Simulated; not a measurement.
# Si2Nb, r2SCAN: a self-consistent calculation at fixed positions

Program: an electronic-structure code (development build), plane waves with its own PAW datasets. The cell is a known structure type with other elements put in, at an estimated volume. It was generated, and needn't be a real material.

## Input

Lengths are in Å, energies in eV and positions fractional. Keys for the starting density, mixing and convergence are left out.

```yaml
crystal:
  lattice:
    - [3.63923407, 0.0, 0.0]
    - [-1.81961753, 3.15167021, 0.0]
    - [0.0, 0.0, 3.82646191]
  atoms:
    - { symbol: Si, position: [0.3333, 0.6667, 0.5] }
    - { symbol: Si, position: [0.6666, 0.3333, 0.5] }
    - { symbol: Nb, position: [0.0, 0.0, 0.0] }
kpoints:
  mp_grid: { grid: [6, 6, 5], shift: [0.0, 0.0, 0.0] }
magnetization:
  spin_polarized: false
scf:
  occupations: { method: fermi_dirac }
  lower_state_search: "off"
hamiltonian:
  pseudopotentials: { kind: paw }
  xc: r2scan
basis:
  ecutwfc: 500
```

## Result

- Free energy: -5840.1260 eV per cell, -1946.7087 eV per atom (its zero depends on the PAW datasets)
- Energy extrapolated to zero smearing: -5840.0912 eV per cell
- Valence electrons: 21
- k-points at the start of the run: 39
- Spin: not polarised

Electrons near each atom are the smooth valence density's integral over a sphere (radii in Å: Si 1.40, Nb 1.40). The spheres may overlap, only waves up to 11 Å⁻¹ are summed, and the values aren't ionic charges.

| Atom | Electrons |
|---|---|
| Si 1 | 4.38 |
| Si 2 | 4.38 |
| Nb 3 | 11.31 |

Long-wave Fourier components of the smooth valence density, as its integral over the cell times exp(-iG·r), in electrons:

| h k l | d, Å | Re | Im |
|---|---|---|---|
| 0 0 1 | 3.826 | 4.72 | 0.00 |
| 0 1 0 | 3.152 | 5.87 | 0.00 |
| 1 -1 0 | 3.152 | 5.87 | 0.00 |
| 1 0 0 | 3.152 | 5.87 | 0.00 |
| 0 1 1 | 2.433 | 5.63 | 0.00 |
| 0 1 -1 | 2.433 | 5.63 | 0.00 |
| 1 0 1 | 2.433 | 5.63 | 0.00 |
| 1 0 -1 | 2.433 | 5.63 | 0.00 |
| 1 -1 1 | 2.433 | 5.63 | 0.00 |
| 1 -1 -1 | 2.433 | 5.63 | 0.00 |
| 0 0 2 | 1.913 | 3.34 | 0.00 |
| 1 1 0 | 1.820 | 2.72 | 0.00 |
| 1 -2 0 | 1.820 | 2.72 | 0.00 |
| 2 -1 0 | 1.820 | 2.72 | 0.00 |

This state isn't known to be the ground state.
